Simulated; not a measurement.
# F5KAgCs2, PBE0: a self-consistent calculation at fixed positions

Program: an electronic-structure code (development build), plane waves with its own PAW datasets. The cell is a crystal's, with a point defect. It was generated, and needn't be a real material.

## Input

Lengths are in Å, energies in eV and positions fractional. Keys for the starting density, mixing and convergence are left out.

```yaml
crystal:
  lattice:
    - [-0.019158, 4.540775, 4.508482]
    - [4.547806, 0.019217, 4.470107]
    - [4.576987, 4.531581, -0.009964]
  atoms:
    - { symbol: F, position: [0.805182, 0.206327, 0.237781] }
    - { symbol: F, position: [0.239427, 0.7262, 0.249067] }
    - { symbol: F, position: [0.726756, 0.263551, 0.74279] }
    - { symbol: F, position: [0.265462, 0.224321, 0.744144] }
    - { symbol: F, position: [0.75153, 0.758197, 0.22407] }
    - { symbol: K, position: [0.481452, 0.493808, 0.479869] }
    - { symbol: Ag, position: [0.015557, 0.997644, 0.958508] }
    - { symbol: Cs, position: [0.247349, 0.248591, 0.271853] }
    - { symbol: Cs, position: [0.745878, 0.767161, 0.738949] }
kpoints:
  mp_grid: { grid: [2, 2, 2], shift: [0, 0, 0] }
magnetization:
  spin_polarized: false
scf:
  occupations: { method: gaussian, width: 0.1271 }
hamiltonian:
  pseudopotentials: { kind: paw }
  xc: pbe0
basis:
  ecutwfc: 420
```

## Result

The hybrid ran on the mesh above. Its free energy and density were then corrected to a 4×4×4 mesh, by adding the change that a PBE run showed between the two meshes.

- Free energy: -24526.3126 eV per cell, -2725.1458 eV per atom (its zero depends on the PAW datasets)
- Valence electrons: 81
- k-points at the start of the run: 8
- Spin: not polarised

Electrons near each atom are the smooth valence density's integral over a sphere (radii in Å: F 0.96, K 1.40, Ag 1.40, Cs 1.40). The spheres may overlap, only waves up to 11 Å⁻¹ are summed, and the values aren't ionic charges.

| Atom | Electrons |
|---|---|
| F 1 | 6.72 |
| F 2 | 6.70 |
| F 3 | 6.68 |
| F 4 | 6.71 |
| F 5 | 6.67 |
| K 6 | 8.14 |
| Ag 7 | 17.77 |
| Cs 8 | 6.69 |
| Cs 9 | 6.69 |

Long-wave Fourier components of the smooth valence density, as its integral over the cell times exp(-iG·r), in electrons:

| h k l | d, Å | Re | Im |
|---|---|---|---|
| 1 0 0 | 5.257 | 10.1 | 4.00 |
| 0 0 1 | 5.243 | 8.39 | -3.41 |
| 1 1 1 | 5.228 | 10.4 | -5.80 |
| 0 1 0 | 5.198 | 11.4 | -6.56 |
| 0 1 1 | 4.572 | 30.4 | 6.75 |
| 1 0 1 | 4.527 | 17.4 | 1.41 |
| 1 1 0 | 4.494 | 17.7 | 1.32 |
| 1 0 -1 | 3.222 | 19.4 | 0.74 |
| 1 1 2 | 3.220 | 17.8 | 6.78 |
| 1 -1 0 | 3.213 | 20.5 | 0.67 |
| 2 1 1 | 3.199 | 7.74 | -2.72 |
| 1 2 1 | 3.188 | 18.9 | 2.34 |
| 0 1 -1 | 3.179 | 7.67 | -2.18 |
| 0 1 2 | 2.758 | 5.08 | 9.68 |

This state isn't known to be the ground state.
